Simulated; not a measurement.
# Cd2Eu2Sb4, r2SCAN: a self-consistent calculation at fixed positions

Program: an electronic-structure code (development build), plane waves with its own PAW datasets. The cell is a known structure type with other elements put in, at an estimated volume. It was generated, and needn't be a real material.

## Input

Lengths are in Å, energies in eV and positions fractional. Keys for the starting density, mixing and convergence are left out.

```yaml
crystal:
  lattice:
    - [4.43551252, 0.0, 0.0]
    - [0.0, 4.43551252, 0.0]
    - [0.0, 0.0, 10.97634257]
  atoms:
    - { symbol: Cd, position: [0.75, 0.25, 0.0] }
    - { symbol: Cd, position: [0.25, 0.75, 0.0] }
    - { symbol: Eu, position: [0.25, 0.25, 0.7651] }
    - { symbol: Eu, position: [0.75, 0.75, 0.2349] }
    - { symbol: Sb, position: [0.25, 0.25, 0.322] }
    - { symbol: Sb, position: [0.75, 0.75, 0.678] }
    - { symbol: Sb, position: [0.75, 0.25, 0.5] }
    - { symbol: Sb, position: [0.25, 0.75, 0.5] }
kpoints:
  mp_grid: { grid: [4, 4, 2], shift: [0.0, 0.0, 0.5] }
magnetization:
  spin_polarized: false
scf:
  occupations: { method: fermi_dirac }
  lower_state_search: standard
hamiltonian:
  pseudopotentials: { kind: paw }
  xc: r2scan
basis:
  ecutwfc: 500
```

## Result

- Free energy: -60078.8309 eV per cell, -7509.8539 eV per atom (its zero depends on the PAW datasets)
- Energy extrapolated to zero smearing: -60078.6508 eV per cell
- Valence electrons: 134
- k-points at the start of the run: 16 (the crystal's symmetry wasn't imposed)
- Spin: not polarised

Electrons near each atom are the smooth valence density's integral over a sphere (radii in Å: Cd 1.40, Eu 1.40, Sb 1.40). The spheres may overlap, only waves up to 11 Å⁻¹ are summed, and the values aren't ionic charges.

| Atom | Electrons |
|---|---|
| Cd 1 | 18.70 |
| Cd 2 | 18.70 |
| Eu 3 | 14.72 |
| Eu 4 | 14.72 |
| Sb 5 | 13.24 |
| Sb 6 | 13.24 |
| Sb 7 | 13.18 |
| Sb 8 | 13.18 |

Long-wave Fourier components of the smooth valence density, as the integral over the cell of the density times exp(-iG·r), in electrons:

| h k l | d, Å | Re | Im |
|---|---|---|---|
| 0 0 1 | 10.976 | 0.64 | 0.00 |
| 0 0 2 | 5.488 | 17.2 | 0.00 |
| 0 1 1 | 4.112 | 4.04 | 0.00 |
| 0 1 -1 | 4.112 | -4.04 | 0.00 |
| 1 0 1 | 4.112 | 4.03 | 0.00 |
| 1 0 -1 | 4.112 | -4.03 | 0.00 |
| 0 0 3 | 3.659 | 23.6 | 0.00 |
| 0 1 2 | 3.450 | 19.5 | -0.01 |
| 0 1 -2 | 3.450 | -19.5 | 0.01 |
| 1 0 2 | 3.450 | 19.5 | 0.00 |
| 1 0 -2 | 3.450 | -19.5 | 0.00 |
| 1 1 0 | 3.136 | 7.76 | -0.01 |
| 1 -1 0 | 3.136 | -7.76 | -0.01 |
| 1 1 1 | 3.016 | 15.1 | 0.00 |

This state isn't known to be the ground state. Spin polarisation was switched off, and a magnetic state may lie much lower.
